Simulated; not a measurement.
# Cl6Fe2, LDA: a self-consistent calculation at fixed positions

Program: an electronic-structure code (development build), plane waves with its own PAW datasets. The cell is disordered. It was generated, and needn't be a real material.

## Input

Lengths are in Å, energies in eV and positions fractional. Keys for the starting density, mixing and convergence are left out.

```yaml
crystal:
  lattice:
    - [5.820647, -1.017149, -0.235596]
    - [1.012921, 6.009357, -0.146271]
    - [0.531944, -0.472324, 5.713556]
  atoms:
    - { symbol: Cl, position: [0.151239, 0.454147, 0.859006] }
    - { symbol: Cl, position: [0.419541, 0.125505, 0.582107] }
    - { symbol: Cl, position: [0.71548, 0.400672, 0.311945] }
    - { symbol: Cl, position: [0.120379, 0.150824, 0.214358] }
    - { symbol: Cl, position: [0.65143, 0.47643, 0.833883] }
    - { symbol: Cl, position: [0.790575, 0.825543, 0.545511] }
    - { symbol: Fe, position: [0.264562, 0.652699, 0.378309] }
    - { symbol: Fe, position: [0.590664, 0.959907, 0.044645] }
kpoints:
  mp_grid: { grid: [3, 3, 3], shift: [0.5, 0.0, 0.5] }
magnetization:
  spin_polarized: false
scf:
  occupations: { method: fermi_dirac }
  lower_state_search: "off"
hamiltonian:
  pseudopotentials: { kind: paw }
  xc: lda
basis:
  ecutwfc: 420
```

## Result

- Free energy: -15093.2247 eV per cell, -1886.6531 eV per atom (its zero depends on the PAW datasets)
- Energy extrapolated to zero smearing: -15092.6806 eV per cell
- Valence electrons: 74
- k-points at the start of the run: 14
- Spin: not polarised

Electrons near each atom are the smooth valence density's integral over a sphere (radii in Å: Cl 1.28, Fe 1.40). The spheres may overlap, only waves up to 11 Å⁻¹ are summed, and the values aren't ionic charges.

| Atom | Electrons |
|---|---|
| Cl 1 | 5.94 |
| Cl 2 | 5.95 |
| Cl 3 | 5.96 |
| Cl 4 | 5.96 |
| Cl 5 | 5.93 |
| Cl 6 | 5.98 |
| Fe 7 | 14.58 |
| Fe 8 | 14.59 |

Long-wave Fourier components of the smooth valence density, as its integral over the cell times exp(-iG·r), in electrons:

| h k l | d, Å | Re | Im |
|---|---|---|---|
| 0 1 0 | 6.072 | -0.28 | 5.59 |
| 1 0 0 | 5.901 | -13.9 | -2.03 |
| 0 0 1 | 5.722 | -1.53 | -10.7 |
| 0 1 -1 | 4.363 | 5.15 | -3.89 |
| 1 0 1 | 4.249 | -12.1 | 9.97 |
| 1 1 0 | 4.233 | -6.86 | 6.50 |
| 1 -1 0 | 4.230 | -11.9 | 11.0 |
| 0 1 1 | 3.990 | 13.1 | -9.34 |
| 1 0 -1 | 3.980 | 0.67 | 10.8 |
| 1 -1 1 | 3.594 | 4.44 | 15.3 |
| 1 1 -1 | 3.429 | -12.2 | 5.10 |
| 1 1 1 | 3.379 | -16.0 | -13.0 |
| 1 -1 -1 | 3.237 | -9.19 | -0.07 |
| 0 2 0 | 3.036 | 10.3 | -3.01 |

This state isn't known to be the ground state.
